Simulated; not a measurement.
# PtCd3N, PBE: a self-consistent calculation at fixed positions

Program: an electronic-structure code (development build), plane waves with its own PAW datasets. The cell is a known structure type with other elements put in, then strained and with its atoms displaced. It was generated, and needn't be a real material.

## Input

Lengths are in Å, energies in eV and positions fractional. Keys for the starting density, mixing and convergence are left out.

```yaml
crystal:
  lattice:
    - [4.664188, -0.023013, -0.091666]
    - [-0.023013, 4.642667, 0.015483]
    - [-0.091666, 0.015483, 4.61871]
  atoms:
    - { symbol: Pt, position: [0.99682, 0.963875, 2.2e-05] }
    - { symbol: Cd, position: [0.997041, 0.501395, 0.489137] }
    - { symbol: Cd, position: [0.512001, 0.995046, 0.477649] }
    - { symbol: Cd, position: [0.504349, 0.499315, 0.993768] }
    - { symbol: "N", position: [0.515213, 0.499299, 0.495774] }
kpoints:
  mp_grid: { grid: [4, 4, 4], shift: [0.5, 0.0, 0.0] }
magnetization:
  spin_polarized: false
scf:
  occupations: { method: methfessel_paxton, width: 0.0868 }
  lower_state_search: "off"
hamiltonian:
  pseudopotentials: { kind: paw }
  xc: pbe
basis:
  ecutwfc: 420
```

## Result

- Free energy: -37668.2412 eV per cell, -7533.6482 eV per atom (its zero depends on the PAW datasets)
- Energy extrapolated to zero smearing: -37668.2404 eV per cell
- Valence electrons: 83
- k-points at the start of the run: 32
- Spin: not polarised

Electrons near each atom are the smooth valence density's integral over a sphere (radii in Å: Pt 1.40, Cd 1.40, N 1.02). The spheres may overlap, only waves up to 11 Å⁻¹ are summed, and the values aren't ionic charges.

| Atom | Electrons |
|---|---|
| Pt 1 | 16.71 |
| Cd 2 | 18.64 |
| Cd 3 | 18.64 |
| Cd 4 | 18.65 |
| N 5 | 4.66 |

Long-wave Fourier components of the smooth valence density, as its integral over the cell times exp(-iG·r), in electrons:

| h k l | d, Å | Re | Im |
|---|---|---|---|
| 1 0 0 | 4.661 | -6.31 | 2.72 |
| 0 1 0 | 4.642 | -6.77 | 3.86 |
| 0 0 1 | 4.616 | -6.19 | -2.93 |
| 1 0 -1 | 3.346 | 0.98 | -1.61 |
| 1 -1 0 | 3.305 | 1.04 | -2.13 |
| 0 1 1 | 3.284 | 1.10 | 0.56 |
| 1 1 0 | 3.273 | 0.83 | 2.72 |
| 0 1 -1 | 3.263 | 0.92 | 3.53 |
| 1 0 1 | 3.217 | 1.13 | -0.49 |
| 1 -1 -1 | 2.730 | 43.8 | -6.10 |
| 1 1 -1 | 2.700 | 43.5 | -1.04 |
| 1 -1 1 | 2.647 | 43.0 | -0.07 |
| 1 1 1 | 2.642 | 42.8 | 4.85 |
| 2 0 0 | 2.331 | 43.4 | -1.99 |

This state isn't known to be the ground state.
